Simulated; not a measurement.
# Sm2Pt4, PBE: a self-consistent calculation at fixed positions

Program: an electronic-structure code (development build), plane waves with its own PAW datasets. The cell is a known structure type with other elements put in, then strained and with its atoms displaced. It was generated, and needn't be a real material.

## Input

Lengths are in Å, energies in eV and positions fractional. Keys for the starting density, mixing and convergence are left out.

```yaml
crystal:
  lattice:
    - [0.044815, 4.289846, 4.17413]
    - [3.896461, 0.145145, 4.0738]
    - [3.959288, 4.252342, 0.082318]
  atoms:
    - { symbol: Sm, position: [0.02644, 0.985643, 0.989022] }
    - { symbol: Sm, position: [0.25311, 0.21478, 0.271178] }
    - { symbol: Pt, position: [0.613233, 0.618987, 0.628349] }
    - { symbol: Pt, position: [0.126322, 0.618045, 0.612381] }
    - { symbol: Pt, position: [0.598844, 0.640879, 0.119564] }
    - { symbol: Pt, position: [0.638932, 0.127243, 0.626765] }
kpoints:
  mp_grid: { grid: [4, 4, 4], shift: [0.5, 0.5, 0.0] }
magnetization:
  spin_polarized: true
scf:
  occupations: { method: fermi_dirac }
hamiltonian:
  pseudopotentials: { kind: paw }
  xc: pbe
basis:
  ecutwfc: 420
```

## Result

- Free energy: -66586.3584 eV per cell, -11097.7264 eV per atom (its zero depends on the PAW datasets)
- Energy extrapolated to zero smearing: -66586.0672 eV per cell
- Valence electrons: 104
- k-points at the start of the run: 32
- Spin: collinear
- Total spin moment of the cell: about 11.5 μB

Electrons near each atom are the smooth valence density's integral over a sphere (radii in Å: Sm 1.40, Pt 1.40). The spheres may overlap, only waves up to 11 Å⁻¹ are summed, and the values aren't ionic charges. The spin moments are the program's own, from other spheres that don't overlap.

| Atom | Electrons | Spin moment, μB |
|---|---|---|
| Sm 1 | 13.69 | 5.63 |
| Sm 2 | 13.71 | 5.61 |
| Pt 3 | 16.85 | -0.07 |
| Pt 4 | 16.85 | -0.07 |
| Pt 5 | 16.86 | -0.06 |
| Pt 6 | 16.87 | -0.06 |

Long-wave Fourier components of the smooth valence density, as its integral over the cell times exp(-iG·r), in electrons:

| h k l | d, Å | Re | Im |
|---|---|---|---|
| 1 1 1 | 4.784 | -9.19 | -8.69 |
| 1 0 0 | 4.715 | -10.4 | 4.73 |
| 0 0 1 | 4.666 | -10.3 | 9.32 |
| 0 1 0 | 4.569 | -5.82 | 9.85 |
| 1 0 1 | 4.194 | -4.27 | 0.41 |
| 1 1 0 | 4.080 | 3.49 | -3.04 |
| 0 1 1 | 3.904 | 2.96 | 0.82 |
| 2 1 1 | 2.991 | 16.8 | -3.37 |
| 1 1 2 | 2.897 | 16.5 | -1.42 |
| 0 1 -1 | 2.862 | 16.1 | 4.74 |
| 1 0 -1 | 2.828 | 16.1 | -1.24 |
| 1 -1 0 | 2.820 | 15.5 | 0.30 |
| 1 2 1 | 2.813 | 15.9 | 4.60 |
| 2 1 2 | 2.555 | 24.7 | -15.4 |

This state isn't known to be the ground state. An open f shell has many self-consistent states, and a run often ends in a higher one.
